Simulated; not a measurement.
# Cr2F4, r2SCAN +U: a self-consistent calculation at fixed positions

Program: an electronic-structure code (development build), plane waves with its own PAW datasets. The cell is a known structure type with other elements put in, at an estimated volume. It was generated, and needn't be a real material.

## Input

Lengths are in Å, energies in eV and positions fractional. Keys for the starting density, mixing and convergence are left out.

```yaml
crystal:
  lattice:
    - [4.97995234, 0.0, 0.0]
    - [0.0, 4.97995234, 0.0]
    - [0.0, 0.0, 3.27358002]
  atoms:
    - { symbol: Cr, position: [0.0, 0.0, 0.0], spin: 4.0 }
    - { symbol: Cr, position: [0.5, 0.5, 0.5], spin: 4.0 }
    - { symbol: F, position: [0.304, 0.304, 0.0] }
    - { symbol: F, position: [0.696, 0.696, 0.0] }
    - { symbol: F, position: [0.804, 0.196, 0.5] }
    - { symbol: F, position: [0.196, 0.804, 0.5] }
kpoints:
  mp_grid: { grid: [4, 4, 6], shift: [0.0, 0.0, 0.0] }
magnetization:
  spin_polarized: true
scf:
  occupations: { method: gaussian, width: 0.0333 }
hamiltonian:
  pseudopotentials: { kind: paw }
  xc: r2scan
  hubbard:
    projectors: all-electron-ortho-atomic
    sites: [{ species: Cr, l: d, u_eff: 3.99 }]
basis:
  ecutwfc: 500
```

## Result

- Free energy: -10006.5757 eV per cell, -1667.7626 eV per atom (its zero depends on the PAW datasets)
- Energy extrapolated to zero smearing: -10006.5757 eV per cell
- Valence electrons: 56
- k-points at the start of the run: 24
- Spin: collinear
- Total spin moment of the cell: about 8.0 μB

Electrons near each atom are the smooth valence density's integral over a sphere (radii in Å: Cr 1.40, F 0.96). The spheres may overlap, only waves up to 11 Å⁻¹ are summed, and the values aren't ionic charges. The spin moments are the program's own, from other spheres that don't overlap.

| Atom | Electrons | Spin moment, μB |
|---|---|---|
| Cr 1 | 12.95 | 3.33 |
| Cr 2 | 12.95 | 3.33 |
| F 3 | 6.76 | 0.03 |
| F 4 | 6.76 | 0.03 |
| F 5 | 6.76 | 0.03 |
| F 6 | 6.76 | 0.03 |

Long-wave Fourier components of the smooth valence density, as the integral over the cell of the density times exp(-iG·r), in electrons:

| h k l | d, Å | Re | Im |
|---|---|---|---|
| 1 1 0 | 3.521 | 22.9 | 0.00 |
| 1 -1 0 | 3.521 | 22.9 | 0.00 |
| 0 1 1 | 2.736 | 10.6 | 0.00 |
| 0 1 -1 | 2.736 | 10.6 | 0.00 |
| 1 0 1 | 2.736 | 10.6 | 0.00 |
| 1 0 -1 | 2.736 | 10.6 | 0.00 |
| 0 2 0 | 2.490 | 1.29 | 0.00 |
| 2 0 0 | 2.490 | 1.29 | 0.00 |
| 1 1 1 | 2.398 | -16.9 | 0.00 |
| 1 1 -1 | 2.398 | -16.9 | 0.00 |
| 1 -1 1 | 2.398 | 16.9 | 0.00 |
| 1 -1 -1 | 2.398 | 16.9 | 0.00 |
| 1 2 0 | 2.227 | 10.8 | 0.00 |
| 1 -2 0 | 2.227 | -10.8 | 0.00 |

This state isn't known to be the ground state.
